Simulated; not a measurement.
# Fe4Si2O8, PBE: a self-consistent calculation at fixed positions

Program: an electronic-structure code (development build), plane waves with its own PAW datasets. The cell matches entry 9005823 of the Crystallography Open Database, at 1.034 times its volume per atom.

## Input

Lengths are in Å, energies in eV and positions fractional. Keys for the starting density, mixing and convergence are left out.

```yaml
crystal:
  lattice:
    - [0.0, 4.17222081, 4.17222081]
    - [4.17222081, 0.0, 4.17222081]
    - [4.17222081, 4.17222081, 0.0]
  atoms:
    - { symbol: Fe, position: [0.625, 0.625, 0.625], spin: 4.0 }
    - { symbol: Fe, position: [0.125, 0.625, 0.625], spin: -4.0 }
    - { symbol: Fe, position: [0.625, 0.625, 0.125], spin: 4.0 }
    - { symbol: Fe, position: [0.625, 0.125, 0.625], spin: -4.0 }
    - { symbol: Si, position: [0.0, 0.0, 0.0], spin: 0.0 }
    - { symbol: Si, position: [0.25, 0.25, 0.25], spin: 0.0 }
    - { symbol: O, position: [0.3658, 0.3658, 0.3658], spin: 0.0 }
    - { symbol: O, position: [0.3474, 0.8842, 0.8842], spin: 0.0 }
    - { symbol: O, position: [0.3658, 0.3658, 0.9026], spin: 0.0 }
    - { symbol: O, position: [0.8842, 0.3474, 0.8842], spin: 0.0 }
    - { symbol: O, position: [0.9026, 0.3658, 0.3658], spin: 0.0 }
    - { symbol: O, position: [0.8842, 0.8842, 0.8842], spin: 0.0 }
    - { symbol: O, position: [0.3658, 0.9026, 0.3658], spin: 0.0 }
    - { symbol: O, position: [0.8842, 0.8842, 0.3474], spin: 0.0 }
kpoints:
  mp_grid: { grid: [4, 4, 4], shift: [0.0, 0.0, 0.0] }
magnetization:
  spin_polarized: true
scf:
  occupations: { method: fermi_dirac, width: 0.0295 }
hamiltonian:
  pseudopotentials: { kind: paw }
  xc: pbe
basis:
  ecutwfc: 420
```

## Result

- Free energy: -23736.6663 eV per cell, -1695.4762 eV per atom (its zero depends on the PAW datasets)
- Energy extrapolated to zero smearing: -23736.6560 eV per cell
- Valence electrons: 120
- k-points at the start of the run: 18
- Spin: collinear
- Total spin moment of the cell: about -16.0 μB

Electrons near each atom are the smooth valence density's integral over a sphere (radii in Å: Fe 1.40, Si 1.40, O 0.95). The spheres may overlap, only waves up to 11 Å⁻¹ are summed, and the values aren't ionic charges. The spin moments are the program's own, from other spheres that don't overlap.

| Atom | Electrons | Spin moment, μB |
|---|---|---|
| Fe 1 | 15.36 | -3.44 |
| Fe 2 | 15.36 | -3.44 |
| Fe 3 | 15.36 | -3.44 |
| Fe 4 | 15.36 | -3.44 |
| Si 5 | 6.43 | -0.01 |
| Si 6 | 6.43 | -0.01 |
| O 7 | 5.80 | -0.14 |
| O 8 | 5.80 | -0.14 |
| O 9 | 5.80 | -0.14 |
| O 10 | 5.80 | -0.14 |
| O 11 | 5.80 | -0.14 |
| O 12 | 5.80 | -0.14 |
| O 13 | 5.80 | -0.14 |
| O 14 | 5.80 | -0.14 |

Long-wave Fourier components of the smooth valence density, as its integral over the cell times exp(-iG·r), in electrons:

| h k l | d, Å | Re | Im |
|---|---|---|---|
| 0 0 1 | 4.818 | -14.4 | 14.4 |
| 0 1 0 | 4.818 | -14.4 | 14.4 |
| 1 0 0 | 4.818 | -14.4 | 14.4 |
| 1 1 1 | 4.818 | -14.4 | -14.4 |
| 0 1 -1 | 2.950 | 2.17 | 0.00 |
| 1 0 -1 | 2.950 | 2.17 | 0.00 |
| 1 1 2 | 2.950 | 2.17 | 0.00 |
| 1 2 1 | 2.950 | 2.17 | 0.00 |
| 1 -1 0 | 2.950 | 2.17 | 0.00 |
| 2 1 1 | 2.950 | 2.17 | 0.00 |
| 0 1 2 | 2.516 | 15.5 | 15.5 |
| 0 2 1 | 2.516 | 15.5 | 15.5 |
| 1 0 2 | 2.516 | 15.5 | 15.5 |
| 1 1 -1 | 2.516 | 15.5 | -15.5 |

This state isn't known to be the ground state.
